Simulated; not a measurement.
# Ga2PtLi, PBE with spin-orbit coupling: a self-consistent calculation at fixed positions

Program: an electronic-structure code (development build), plane waves with its own PAW datasets. The cell is a known structure type with other elements put in, at an estimated volume, with no exact symmetry. It was generated, and needn't be a real material.

## Input

Lengths are in Å, energies in eV and positions fractional. Keys for the starting density, mixing and convergence are left out.

```yaml
crystal:
  lattice:
    - [0.00202261, 3.16053423, 3.16377001]
    - [3.15745994, 0.007281, 3.15851162]
    - [3.16045248, 3.15826737, 0.00428947]
  atoms:
    - { symbol: Ga, position: [0.219699, 0.273539, 0.263988] }
    - { symbol: Ga, position: [0.73739, 0.735136, 0.771529] }
    - { symbol: Pt, position: [0.538907, 0.540264, 0.438827] }
    - { symbol: Li, position: [0.044358, 0.978662, 0.031631] }
kpoints:
  mp_grid: { grid: [5, 5, 5], shift: [0.0, 0.5, 0.0] }
magnetization:
  noncollinear: true
  spin_orbit: true
scf:
  occupations: { method: fermi_dirac, width: 0.1108 }
hamiltonian:
  pseudopotentials: { kind: paw_fr }
  xc: pbe
basis:
  ecutwfc: 420
```

## Result

- Free energy: -20330.5372 eV per cell, -5082.6343 eV per atom (its zero depends on the PAW datasets)
- Energy extrapolated to zero smearing: -20330.5177 eV per cell
- Valence electrons: 47
- k-points at the start of the run: 63
- Spin: spinor wavefunctions, with every site's spin moment under 0.01 μB

Electrons near each atom are the smooth valence density's integral over a sphere (radii in Å: Ga 1.40, Pt 1.40, Li 1.40). The spheres may overlap, only waves up to 11 Å⁻¹ are summed, and the values aren't ionic charges.

| Atom | Electrons |
|---|---|
| Ga 1 | 12.09 |
| Ga 2 | 12.11 |
| Pt 3 | 17.03 |
| Li 4 | 2.92 |

Long-wave Fourier components of the smooth valence density, as its integral over the cell times exp(-iG·r), in electrons:

| h k l | d, Å | Re | Im |
|---|---|---|---|
| 1 1 1 | 3.651 | -9.86 | 0.72 |
| 1 0 0 | 3.648 | -9.25 | 2.67 |
| 0 0 1 | 3.645 | -9.27 | -5.28 |
| 0 1 0 | 3.640 | -12.6 | 3.55 |
| 1 1 0 | 3.159 | -6.63 | -7.71 |
| 0 1 1 | 3.158 | -5.19 | 3.95 |
| 1 0 1 | 3.156 | -5.63 | 0.25 |
| 2 1 1 | 2.236 | 23.2 | -1.59 |
| 1 1 2 | 2.234 | 23.5 | -0.52 |
| 1 0 -1 | 2.234 | 22.2 | -0.89 |
| 1 2 1 | 2.233 | 23.4 | -3.47 |
| 1 -1 0 | 2.231 | 23.5 | 1.81 |
| 0 1 -1 | 2.229 | 22.3 | -2.71 |
| 2 2 1 | 1.906 | -4.83 | 2.53 |

This state isn't known to be the ground state.
